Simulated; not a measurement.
# Fe2, PBEsol: a self-consistent calculation at fixed positions

Program: an electronic-structure code (development build), plane waves with its own PAW datasets. The cell is a known structure type with other elements put in, at an estimated volume. It was generated, and needn't be a real material.

## Input

Lengths are in Å, energies in eV and positions fractional. Keys for the starting density, mixing and convergence are left out.

```yaml
crystal:
  lattice:
    - [2.53112602, 0.0, 0.0]
    - [-1.26556301, 2.19201943, 0.0]
    - [0.0, 0.0, 4.10042415]
  atoms:
    - { symbol: Fe, position: [0.333333333, 0.666666667, 0.25], spin: 3.89, spin_axis: [0.21726, 0.49616, 0.84061] }
    - { symbol: Fe, position: [0.666666667, 0.333333333, 0.75], spin: 3.89, spin_axis: [0.32782, 0.34125, -0.88095] }
kpoints:
  mp_grid: { grid: [8, 8, 5], shift: [0.0, 0.0, 0.0] }
magnetization:
  noncollinear: true
  spin_orbit: false
scf:
  occupations: { method: fermi_dirac, width: 0.071 }
hamiltonian:
  pseudopotentials: { kind: paw }
  xc: pbesol
basis:
  ecutwfc: 420
```

## Result

The moments were held by a constraint that the input above leaves out: spin_locking {"lock_directions": true}.

- Free energy: -8897.3824 eV per cell, -4448.6912 eV per atom (its zero depends on the PAW datasets)
- Energy extrapolated to zero smearing: -8897.3524 eV per cell
- Valence electrons: 32
- k-points at the start of the run: 30
- Spin: spinor wavefunctions
- Total spin moment of the cell: about (0.7, 1.1, -0.1) μB

Electrons near each atom are the smooth valence density's integral over a sphere (radii in Å: Fe 1.40). The spheres may overlap, only waves up to 11 Å⁻¹ are summed, and the values aren't ionic charges. The spin moments are the program's own, under a smooth weight round each atom that overlaps its neighbours', so an atom can show some of a neighbour's spin and they needn't add up to the total.

| Atom | Electrons | Spin moment (x, y, z), μB |
|---|---|---|
| Fe 1 | 16.05 | 0.28, 0.64, 1.07 |
| Fe 2 | 16.05 | 0.42, 0.45, -1.12 |

Long-wave Fourier components of the smooth valence density, as its integral over the cell times exp(-iG·r), in electrons:

| h k l | d, Å | Re | Im |
|---|---|---|---|
| 1 0 0 | 2.192 | -9.06 | 0.00 |
| 1 -1 0 | 2.192 | -9.06 | 0.00 |
| 0 1 0 | 2.192 | -9.06 | 0.00 |
| 0 0 2 | 2.050 | -17.1 | 0.00 |
| 1 0 1 | 1.933 | -13.9 | 0.00 |
| 1 0 -1 | 1.933 | 13.9 | 0.00 |
| 1 -1 1 | 1.933 | 13.9 | 0.00 |
| 1 -1 -1 | 1.933 | -13.9 | 0.00 |
| 0 1 1 | 1.933 | 13.9 | 0.00 |
| 0 1 -1 | 1.933 | -13.9 | 0.00 |
| 0 1 2 | 1.497 | 5.90 | 0.00 |
| 0 1 -2 | 1.497 | 5.90 | 0.00 |
| 1 0 2 | 1.497 | 5.90 | 0.00 |
| 1 0 -2 | 1.497 | 5.90 | 0.00 |
